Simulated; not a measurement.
# IrCs2Cl6, r2SCAN +U with spin-orbit coupling: a self-consistent calculation at fixed positions

Program: an electronic-structure code (development build), plane waves with its own PAW datasets. The cell is a known structure type with other elements put in, at an estimated volume. It was generated, and needn't be a real material.

## Input

Lengths are in Å, energies in eV and positions fractional. Keys for the starting density, mixing and convergence are left out.

```yaml
crystal:
  lattice:
    - [0.0, 5.345352, 5.345352]
    - [5.345352, 0.0, 5.345352]
    - [5.345352, 5.345352, 0.0]
  atoms:
    - { symbol: Ir, position: [0.0, 0.0, 0.0] }
    - { symbol: Cs, position: [0.25, 0.25, 0.25] }
    - { symbol: Cs, position: [0.75, 0.75, 0.75] }
    - { symbol: Cl, position: [0.778713918, 0.221286082, 0.221286082] }
    - { symbol: Cl, position: [0.221286082, 0.778713918, 0.778713918] }
    - { symbol: Cl, position: [0.221286082, 0.778713918, 0.221286082] }
    - { symbol: Cl, position: [0.778713918, 0.221286082, 0.778713918] }
    - { symbol: Cl, position: [0.221286082, 0.221286082, 0.778713918] }
    - { symbol: Cl, position: [0.778713918, 0.778713918, 0.221286082] }
kpoints:
  mp_grid: { grid: [3, 3, 3], shift: [0.0, 0.0, 0.0] }
magnetization:
  noncollinear: true
  spin_orbit: true
scf:
  occupations: { method: fermi_dirac, width: 0.0763 }
hamiltonian:
  pseudopotentials: { kind: paw_fr }
  xc: r2scan
  hubbard:
    projectors: all-electron-ortho-atomic
    sites: [{ species: Ir, l: d, u_eff: 2.06 }]
basis:
  ecutwfc: 500
```

## Result

- Free energy: -29781.0697 eV per cell, -3309.0077 eV per atom (its zero depends on the PAW datasets)
- Energy extrapolated to zero smearing: -29781.0176 eV per cell
- Valence electrons: 77
- k-points at the start of the run: 4
- Spin: spinor wavefunctions, with every site's spin moment under 0.01 μB

Electrons near each atom are the smooth valence density's integral over a sphere (radii in Å: Ir 1.40, Cs 1.40, Cl 1.28). The spheres may overlap, only waves up to 11 Å⁻¹ are summed, and the values aren't ionic charges.

| Atom | Electrons |
|---|---|
| Ir 1 | 15.89 |
| Cs 2 | 6.67 |
| Cs 3 | 6.67 |
| Cl 4 | 6.22 |
| Cl 5 | 6.22 |
| Cl 6 | 6.22 |
| Cl 7 | 6.22 |
| Cl 8 | 6.22 |
| Cl 9 | 6.22 |

Eigenvalues of the Hubbard occupation matrices (spin and orbital together):

- Ir 1 5d: 0.49 0.49 0.49 0.49 0.72 0.72 0.99 0.99 0.99 0.99

Long-wave Fourier components of the smooth valence density, as its integral over the cell times exp(-iG·r), in electrons:

| h k l | d, Å | Re | Im |
|---|---|---|---|
| 0 0 1 | 6.172 | 21.1 | 0.00 |
| 0 1 0 | 6.172 | 21.1 | 0.00 |
| 1 0 0 | 6.172 | 21.1 | 0.00 |
| 1 1 1 | 6.172 | 21.1 | 0.00 |
| 0 1 1 | 5.345 | 13.9 | 0.00 |
| 1 0 1 | 5.345 | 13.9 | 0.00 |
| 1 1 0 | 5.345 | 13.9 | 0.00 |
| 0 1 -1 | 3.780 | 12.4 | 0.00 |
| 1 0 -1 | 3.780 | 12.4 | 0.00 |
| 1 1 2 | 3.780 | 12.4 | 0.00 |
| 1 2 1 | 3.780 | 12.4 | 0.00 |
| 1 -1 0 | 3.780 | 12.4 | 0.00 |
| 2 1 1 | 3.780 | 12.4 | 0.00 |
| 0 1 2 | 3.223 | 9.19 | 0.00 |

A later search on this cell and these settings reached a lower state, so the state above isn't the ground state.
